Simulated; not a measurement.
# Yb2Si4, r2SCAN +U: a self-consistent calculation at fixed positions

Program: an electronic-structure code (development build), plane waves with its own PAW datasets. The cell is a known structure type with other elements put in, at an estimated volume. It was generated, and needn't be a real material.

## Input

Lengths are in Å, energies in eV and positions fractional. Keys for the starting density, mixing and convergence are left out.

```yaml
crystal:
  lattice:
    - [0.0, 4.12146011, 0.0]
    - [4.12146011, 0.0, 0.0]
    - [2.06073006, 2.06073006, -6.53554148]
  atoms:
    - { symbol: Yb, position: [0.0, 0.0, 0.0], spin: 1.0 }
    - { symbol: Yb, position: [0.75, 0.25, 0.5], spin: 1.0 }
    - { symbol: Si, position: [0.414, 0.414, 0.172] }
    - { symbol: Si, position: [0.164, 0.664, 0.672] }
    - { symbol: Si, position: [0.336, 0.836, 0.328] }
    - { symbol: Si, position: [0.586, 0.586, 0.828] }
kpoints:
  mp_grid: { grid: [5, 5, 3], shift: [0.0, 0.0, 0.5] }
magnetization:
  spin_polarized: true
scf:
  occupations: { method: fermi_dirac }
hamiltonian:
  pseudopotentials: { kind: paw }
  xc: r2scan
  hubbard: { projectors: atomic, sites: [{ species: Yb, l: f, u_eff: 3.74 }] }
basis:
  ecutwfc: 500
```

## Result

- Free energy: -30170.4615 eV per cell, -5028.4103 eV per atom (its zero depends on the PAW datasets)
- Energy extrapolated to zero smearing: -30170.4381 eV per cell
- Valence electrons: 64
- k-points at the start of the run: 24
- Spin: collinear, with every site's spin moment under 0.01 μB

Electrons near each atom are the smooth valence density's integral over a sphere (radii in Å: Yb 1.40, Si 1.40). The spheres may overlap, only waves up to 11 Å⁻¹ are summed, and the values aren't ionic charges.

| Atom | Electrons |
|---|---|
| Yb 1 | 22.18 |
| Yb 2 | 22.18 |
| Si 3 | 3.76 |
| Si 4 | 3.76 |
| Si 5 | 3.76 |
| Si 6 | 3.76 |

Long-wave Fourier components of the smooth valence density, as its integral over the cell times exp(-iG·r), in electrons:

| h k l | d, Å | Re | Im |
|---|---|---|---|
| 0 1 0 | 3.931 | 15.6 | -15.6 |
| 0 1 1 | 3.931 | 15.6 | 15.6 |
| 1 0 0 | 3.931 | 15.6 | 15.6 |
| 1 0 1 | 3.931 | 15.6 | -15.6 |
| 0 0 2 | 3.268 | 31.5 | 0.00 |
| 0 1 -1 | 2.994 | 16.5 | 16.5 |
| 1 0 -1 | 2.994 | 16.5 | -16.5 |
| 0 1 2 | 2.994 | 16.5 | -16.5 |
| 1 0 2 | 2.994 | 16.5 | 16.5 |
| 1 1 0 | 2.662 | 31.9 | 0.00 |
| 1 1 2 | 2.662 | 31.9 | 0.00 |
| 1 -1 1 | 2.662 | 31.9 | 0.00 |
| 1 -1 -1 | 2.662 | 31.9 | 0.00 |
| 0 1 -2 | 2.208 | 13.6 | -13.6 |

This state isn't known to be the ground state.
